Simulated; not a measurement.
# O8Fe4Mn2, PBE +U: a self-consistent calculation at fixed positions

Program: an electronic-structure code (development build), plane waves with its own PAW datasets. The cell matches entry 1528316 of the Crystallography Open Database, at 0.963 times its volume per atom.

## Input

Lengths are in Å, energies in eV and positions fractional. Keys for the starting density, mixing and convergence are left out.

```yaml
crystal:
  lattice:
    - [0.0, 4.19654009, 4.19654009]
    - [4.19654009, 0.0, 4.19654009]
    - [4.19654009, 4.19654009, 0.0]
  atoms:
    - { symbol: O, position: [0.2639, 0.2639, 0.2639] }
    - { symbol: O, position: [0.2917, 0.7361, 0.7361] }
    - { symbol: O, position: [0.2639, 0.2639, 0.7083] }
    - { symbol: O, position: [0.7361, 0.2917, 0.7361] }
    - { symbol: O, position: [0.7083, 0.2639, 0.2639] }
    - { symbol: O, position: [0.7361, 0.7361, 0.7361] }
    - { symbol: O, position: [0.2639, 0.7083, 0.2639] }
    - { symbol: O, position: [0.7361, 0.7361, 0.2917] }
    - { symbol: Fe, position: [0.5, 0.5, 0.5] }
    - { symbol: Fe, position: [0.0, 0.5, 0.5] }
    - { symbol: Fe, position: [0.5, 0.5, 0.0] }
    - { symbol: Fe, position: [0.5, 0.0, 0.5] }
    - { symbol: Mn, position: [0.125, 0.125, 0.125] }
    - { symbol: Mn, position: [0.875, 0.875, 0.875] }
kpoints:
  mp_grid: { grid: [4, 4, 4], shift: [0.0, 0.0, 0.0] }
magnetization:
  spin_polarized: true
scf:
  occupations: { method: fermi_dirac }
hamiltonian:
  pseudopotentials: { kind: paw }
  xc: pbe
  hubbard: { projectors: atomic, sites: [{ species: Fe, l: d, u_eff: 1.22 }] }
basis:
  ecutwfc: 420
```

## Result

- Free energy: -30254.4731 eV per cell, -2161.0338 eV per atom (its zero depends on the PAW datasets)
- Energy extrapolated to zero smearing: -30254.4140 eV per cell
- Valence electrons: 142
- k-points at the start of the run: 36 (the crystal's symmetry wasn't imposed)
- Spin: collinear
- Total spin moment of the cell: about 9.7 μB

Electrons near each atom are the smooth valence density's integral over a sphere (radii in Å: O 0.95, Fe 1.40, Mn 1.40). The spheres may overlap, only waves up to 11 Å⁻¹ are summed, and the values aren't ionic charges. The spin moments are the program's own, from other spheres that don't overlap.

| Atom | Electrons | Spin moment, μB |
|---|---|---|
| O 1 | 5.75 | 0.24 |
| O 2 | 5.75 | 0.24 |
| O 3 | 5.75 | 0.24 |
| O 4 | 5.75 | 0.24 |
| O 5 | 5.75 | 0.24 |
| O 6 | 5.75 | 0.24 |
| O 7 | 5.75 | 0.24 |
| O 8 | 5.75 | 0.24 |
| Fe 9 | 16.13 | 3.67 |
| Fe 10 | 16.13 | 3.67 |
| Fe 11 | 16.13 | 3.67 |
| Fe 12 | 16.13 | 3.67 |
| Mn 13 | 14.43 | -3.57 |
| Mn 14 | 14.43 | -3.57 |

Long-wave Fourier components of the smooth valence density, as its integral over the cell times exp(-iG·r), in electrons:

| h k l | d, Å | Re | Im |
|---|---|---|---|
| 0 0 1 | 4.846 | -15.0 | 0.00 |
| 0 1 0 | 4.846 | -15.0 | 0.00 |
| 1 0 0 | 4.846 | -15.0 | 0.00 |
| 1 1 1 | 4.846 | 15.0 | 0.00 |
| 0 1 -1 | 2.967 | 21.6 | 0.00 |
| 1 0 -1 | 2.967 | 21.6 | 0.00 |
| 1 1 2 | 2.967 | -21.6 | 0.00 |
| 1 -1 0 | 2.967 | 21.6 | 0.00 |
| 1 2 1 | 2.967 | -21.6 | 0.00 |
| 2 1 1 | 2.967 | -21.6 | 0.00 |
| 0 1 2 | 2.531 | -31.9 | 0.00 |
| 0 2 1 | 2.531 | -31.9 | 0.00 |
| 1 0 2 | 2.531 | -31.9 | 0.00 |
| 1 1 -1 | 2.531 | 31.9 | 0.00 |

This state isn't known to be the ground state.
